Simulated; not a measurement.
# Ba2Cd2Sb2F2, HSE06: a self-consistent calculation at fixed positions

Program: an electronic-structure code (development build), plane waves with its own PAW datasets. The cell is strained, with displaced atoms. It was generated, and needn't be a real material.

## Input

Lengths are in Å, energies in eV and positions fractional. Keys for the starting density, mixing and convergence are left out.

```yaml
crystal:
  lattice:
    - [4.460671, -0.019808, 0.087721]
    - [-0.019808, 4.473301, 0.044388]
    - [0.186583, 0.094413, 9.971458]
  atoms:
    - { symbol: Ba, position: [0.242879, 0.257105, 0.35443] }
    - { symbol: Ba, position: [0.741577, 0.771156, 0.634986] }
    - { symbol: Cd, position: [0.250629, 0.740527, 0.9916] }
    - { symbol: Cd, position: [0.739032, 0.261915, 0.002259] }
    - { symbol: Sb, position: [0.241591, 0.265187, 0.807064] }
    - { symbol: Sb, position: [0.796517, 0.71178, 0.201806] }
    - { symbol: F, position: [0.266717, 0.713015, 0.503899] }
    - { symbol: F, position: [0.735977, 0.241323, 0.499983] }
kpoints:
  mp_grid: { grid: [3, 3, 1], shift: [0, 0, 0] }
magnetization:
  spin_polarized: false
scf:
  occupations: { method: methfessel_paxton, width: 0.1018 }
hamiltonian:
  pseudopotentials: { kind: paw }
  xc: hse06
basis:
  ecutwfc: 420
```

## Result

The hybrid ran on the mesh above. Its free energy and density were then corrected to a 4×4×2 mesh, by adding the change that a PBE run showed between the two meshes.

- Free energy: -43027.8259 eV per cell, -5378.4782 eV per atom (its zero depends on the PAW datasets)
- Valence electrons: 104
- k-points at the start of the run: 5
- Spin: not polarised

Electrons near each atom are the smooth valence density's integral over a sphere (radii in Å: Ba 1.40, Cd 1.40, Sb 1.40, F 0.96). The spheres may overlap, only waves up to 11 Å⁻¹ are summed, and the values aren't ionic charges.

| Atom | Electrons |
|---|---|
| Ba 1 | 7.37 |
| Ba 2 | 7.37 |
| Cd 3 | 18.72 |
| Cd 4 | 18.70 |
| Sb 5 | 13.21 |
| Sb 6 | 13.22 |
| F 7 | 6.75 |
| F 8 | 6.75 |

Long-wave Fourier components of the smooth valence density, as its integral over the cell times exp(-iG·r), in electrons:

| h k l | d, Å | Re | Im |
|---|---|---|---|
| 0 0 1 | 9.964 | 22.5 | 0.25 |
| 0 0 2 | 4.982 | 25.2 | 1.88 |
| 0 1 0 | 4.473 | -6.71 | -0.47 |
| 1 0 0 | 4.458 | 1.45 | -0.49 |
| 1 0 1 | 4.129 | 14.8 | -3.97 |
| 0 1 1 | 4.111 | 8.77 | 1.44 |
| 0 1 -1 | 4.051 | -13.7 | -2.91 |
| 1 0 -1 | 4.012 | -12.2 | 1.88 |
| 1 0 2 | 3.388 | 16.7 | -0.56 |
| 0 1 2 | 3.361 | 17.9 | -0.15 |
| 0 0 3 | 3.321 | 7.76 | 4.17 |
| 0 1 -2 | 3.296 | -18.2 | -0.16 |
| 1 0 -2 | 3.260 | -25.6 | 1.03 |
| 1 -1 0 | 3.172 | -14.2 | -1.74 |

This state isn't known to be the ground state.
